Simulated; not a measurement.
# Nd2Fe2Si4, PBE: a self-consistent calculation at fixed positions

Program: an electronic-structure code (development build), plane waves with its own PAW datasets. The cell is a known structure type with other elements put in, then strained and with its atoms displaced. It was generated, and needn't be a real material.

## Input

Lengths are in Å, energies in eV and positions fractional. Keys for the starting density, mixing and convergence are left out.

```yaml
crystal:
  lattice:
    - [4.009525, -0.005462, -0.021787]
    - [2.016105, -8.272986, -0.028293]
    - [0.021326, -0.008202, -3.897264]
  atoms:
    - { symbol: Nd, position: [0.106337, 0.805026, 0.709866] }
    - { symbol: Nd, position: [0.896529, 0.216575, 0.182192] }
    - { symbol: Fe, position: [0.661351, 0.518228, 0.774694] }
    - { symbol: Fe, position: [0.248481, 0.485254, 0.281403] }
    - { symbol: Si, position: [0.455183, 0.064419, 0.811558] }
    - { symbol: Si, position: [0.532582, 0.924906, 0.224483] }
    - { symbol: Si, position: [0.281677, 0.375125, 0.825799] }
    - { symbol: Si, position: [0.662172, 0.667806, 0.289465] }
kpoints:
  mp_grid: { grid: [5, 2, 5], shift: [0.5, 0.5, 0.5] }
magnetization:
  spin_polarized: false
scf:
  occupations: { method: fermi_dirac }
  lower_state_search: "off"
hamiltonian:
  pseudopotentials: { kind: paw }
  xc: pbe
basis:
  ecutwfc: 420
```

## Result

- Free energy: -26165.2973 eV per cell, -3270.6622 eV per atom (its zero depends on the PAW datasets)
- Energy extrapolated to zero smearing: -26164.7821 eV per cell
- Valence electrons: 76
- k-points at the start of the run: 25
- Spin: not polarised

Electrons near each atom are the smooth valence density's integral over a sphere (radii in Å: Nd 1.40, Fe 1.40, Si 1.40). The spheres may overlap, only waves up to 11 Å⁻¹ are summed, and the values aren't ionic charges.

| Atom | Electrons |
|---|---|
| Nd 1 | 11.72 |
| Nd 2 | 11.72 |
| Fe 3 | 16.15 |
| Fe 4 | 16.22 |
| Si 5 | 3.91 |
| Si 6 | 4.10 |
| Si 7 | 4.32 |
| Si 8 | 3.94 |

Long-wave Fourier components of the smooth valence density, as the integral over the cell of the density times exp(-iG·r), in electrons:

| h k l | d, Å | Re | Im |
|---|---|---|---|
| 0 1 0 | 8.270 | -21.4 | 0.64 |
| 0 2 0 | 4.135 | 12.4 | 2.07 |
| 1 1 0 | 3.899 | 12.4 | -0.25 |
| 0 0 1 | 3.897 | 2.46 | 0.34 |
| 1 0 0 | 3.894 | 1.78 | -2.54 |
| 0 1 1 | 3.531 | -12.0 | -4.93 |
| 0 1 -1 | 3.520 | 14.1 | -6.43 |
| 1 2 0 | 3.247 | -5.96 | -0.22 |
| 1 -1 0 | 3.239 | 3.59 | 3.12 |
| 0 2 1 | 2.842 | -2.70 | -1.21 |
| 0 2 -1 | 2.830 | 0.55 | -3.35 |
| 1 1 1 | 2.772 | 13.2 | 1.13 |
| 1 0 1 | 2.768 | -12.0 | -0.01 |
| 0 3 0 | 2.757 | -27.1 | 1.73 |

This state isn't known to be the ground state. Spin polarisation was switched off, and a magnetic state may lie much lower.
